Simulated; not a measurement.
# K2Fe3S6, r2SCAN: a self-consistent calculation at fixed positions

Program: an electronic-structure code (development build), plane waves with its own PAW datasets. The cell is a crystal's, with a point defect. It was generated, and needn't be a real material.

## Input

Lengths are in Å, energies in eV and positions fractional. Keys for the starting density, mixing and convergence are left out.

```yaml
crystal:
  lattice:
    - [4.647219, 5.619811, 0.090687]
    - [4.450748, -5.458466, -0.005915]
    - [-0.050878, -0.047613, -5.73057]
  atoms:
    - { symbol: K, position: [0.665171, 0.33342, 0.774396], spin: 0.0 }
    - { symbol: K, position: [0.328457, 0.682244, 0.253682], spin: 0.0 }
    - { symbol: Fe, position: [0.857834, 0.863899, 0.014932], spin: 4.0 }
    - { symbol: Fe, position: [0.154313, 0.154003, 0.503322], spin: -4.0 }
    - { symbol: Fe, position: [0.144668, 0.145658, 0.006799], spin: 4.0 }
    - { symbol: S, position: [0.108069, 0.868225, 0.75076], spin: 0.0 }
    - { symbol: S, position: [0.869256, 0.129184, 0.249366], spin: 0.0 }
    - { symbol: S, position: [0.621332, 0.834103, 0.741786], spin: 0.0 }
    - { symbol: S, position: [0.394991, 0.156505, 0.24894], spin: 0.0 }
    - { symbol: S, position: [0.814933, 0.603077, 0.258841], spin: 0.0 }
    - { symbol: S, position: [0.172046, 0.411222, 0.738109], spin: 0.0 }
kpoints:
  mp_grid: { grid: [3, 3, 3], shift: [0.0, 0.0, 0.5] }
magnetization:
  spin_polarized: true
scf:
  occupations: { method: cold, width: 0.0607 }
hamiltonian:
  pseudopotentials: { kind: paw }
  xc: r2scan
basis:
  ecutwfc: 500
```

## Result

- Free energy: -21984.3467 eV per cell, -1998.5770 eV per atom (its zero depends on the PAW datasets)
- Energy extrapolated to zero smearing: -21984.3467 eV per cell
- Valence electrons: 102
- k-points at the start of the run: 14
- Spin: collinear
- Total spin moment of the cell: about 2.0 μB

Electrons near each atom are the smooth valence density's integral over a sphere (radii in Å: K 1.40, Fe 1.40, S 1.32). The spheres may overlap, only waves up to 11 Å⁻¹ are summed, and the values aren't ionic charges. The spin moments are the program's own, from other spheres that don't overlap.

| Atom | Electrons | Spin moment, μB |
|---|---|---|
| K 1 | 7.79 | 0.00 |
| K 2 | 7.79 | 0.00 |
| Fe 3 | 15.55 | 3.08 |
| Fe 4 | 15.36 | -3.46 |
| Fe 5 | 15.45 | 3.27 |
| S 6 | 5.27 | -0.03 |
| S 7 | 5.28 | -0.03 |
| S 8 | 5.09 | -0.26 |
| S 9 | 5.34 | -0.02 |
| S 10 | 5.10 | -0.25 |
| S 11 | 5.31 | -0.08 |

Long-wave Fourier components of the smooth valence density, as its integral over the cell times exp(-iG·r), in electrons:

| h k l | d, Å | Re | Im |
|---|---|---|---|
| 1 0 0 | 7.151 | 23.3 | -11.3 |
| 0 1 0 | 6.908 | 23.9 | -11.7 |
| 0 0 1 | 5.729 | 14.4 | -1.72 |
| 1 -1 0 | 5.536 | 37.4 | 0.05 |
| 1 1 0 | 4.546 | -4.40 | -11.8 |
| 1 0 -1 | 4.526 | 11.4 | 11.9 |
| 1 0 1 | 4.418 | 5.55 | 11.5 |
| 0 1 -1 | 4.417 | 5.34 | 11.2 |
| 0 1 1 | 4.403 | 13.1 | 7.15 |
| 1 -1 -1 | 4.014 | 9.55 | -0.37 |
| 1 -1 1 | 3.949 | 15.0 | -0.96 |
| 1 1 -1 | 3.592 | 1.91 | 11.4 |
| 2 0 0 | 3.576 | -18.7 | -11.9 |
| 1 1 1 | 3.531 | -0.83 | 11.6 |

This state isn't known to be the ground state.
